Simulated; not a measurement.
# DyPd3B, PBE: a self-consistent calculation at fixed positions

Program: an electronic-structure code (development build), plane waves with its own PAW datasets. The cell is strained, with displaced atoms. It was generated, and needn't be a real material.

## Input

Lengths are in Å, energies in eV and positions fractional. Keys for the starting density, mixing and convergence are left out.

```yaml
crystal:
  lattice:
    - [4.072004, 0.061902, -0.017134]
    - [0.061902, 4.176784, -0.080045]
    - [-0.017134, -0.080045, 4.190314]
  atoms:
    - { symbol: Dy, position: [0.013108, 0.012866, 0.001278] }
    - { symbol: Pd, position: [0.995963, 0.497817, 0.493902] }
    - { symbol: Pd, position: [0.498982, 0.018516, 0.466372] }
    - { symbol: Pd, position: [0.486694, 0.486054, 0.965534] }
    - { symbol: B, position: [0.497158, 0.527933, 0.503021] }
kpoints:
  mp_grid: { grid: [5, 4, 4], shift: [0.0, 0.0, 0.5] }
magnetization:
  spin_polarized: true
scf:
  occupations: { method: fermi_dirac }
hamiltonian:
  pseudopotentials: { kind: paw }
  xc: pbe
basis:
  ecutwfc: 420
```

## Result

- Free energy: -31682.0597 eV per cell, -6336.4119 eV per atom (its zero depends on the PAW datasets)
- Energy extrapolated to zero smearing: -31681.9476 eV per cell
- Valence electrons: 77
- k-points at the start of the run: 40
- Spin: collinear
- Total spin moment of the cell: about 4.7 μB

Electrons near each atom are the smooth valence density's integral over a sphere (radii in Å: Dy 1.40, Pd 1.40, B 1.15). The spheres may overlap, only waves up to 11 Å⁻¹ are summed, and the values aren't ionic charges. The spin moments are the program's own, from other spheres that don't overlap.

| Atom | Electrons | Spin moment, μB |
|---|---|---|
| Dy 1 | 17.98 | 4.64 |
| Pd 2 | 17.72 | 0.01 |
| Pd 3 | 17.68 | 0.01 |
| Pd 4 | 17.70 | 0.01 |
| B 5 | 3.50 | 0.01 |

Long-wave Fourier components of the smooth valence density, as its integral over the cell times exp(-iG·r), in electrons:

| h k l | d, Å | Re | Im |
|---|---|---|---|
| 0 0 1 | 4.188 | -0.95 | -0.55 |
| 0 1 0 | 4.173 | -0.99 | -3.98 |
| 1 0 0 | 4.071 | -0.92 | -2.20 |
| 0 1 -1 | 3.014 | 2.97 | 3.86 |
| 1 1 0 | 2.958 | 2.00 | 0.52 |
| 1 0 -1 | 2.930 | 2.09 | -1.52 |
| 1 0 1 | 2.908 | 2.46 | -2.78 |
| 0 1 1 | 2.901 | 2.71 | -5.29 |
| 1 -1 0 | 2.872 | 2.28 | -1.31 |
| 1 1 -1 | 2.454 | 38.0 | -5.01 |
| 1 -1 1 | 2.392 | 36.9 | 5.28 |
| 1 1 1 | 2.380 | 36.5 | 3.60 |
| 1 -1 -1 | 2.345 | 36.6 | -3.20 |
| 0 0 2 | 2.094 | 31.9 | 6.98 |

This state isn't known to be the ground state. An open f shell has many self-consistent states, and a run often ends in a higher one.
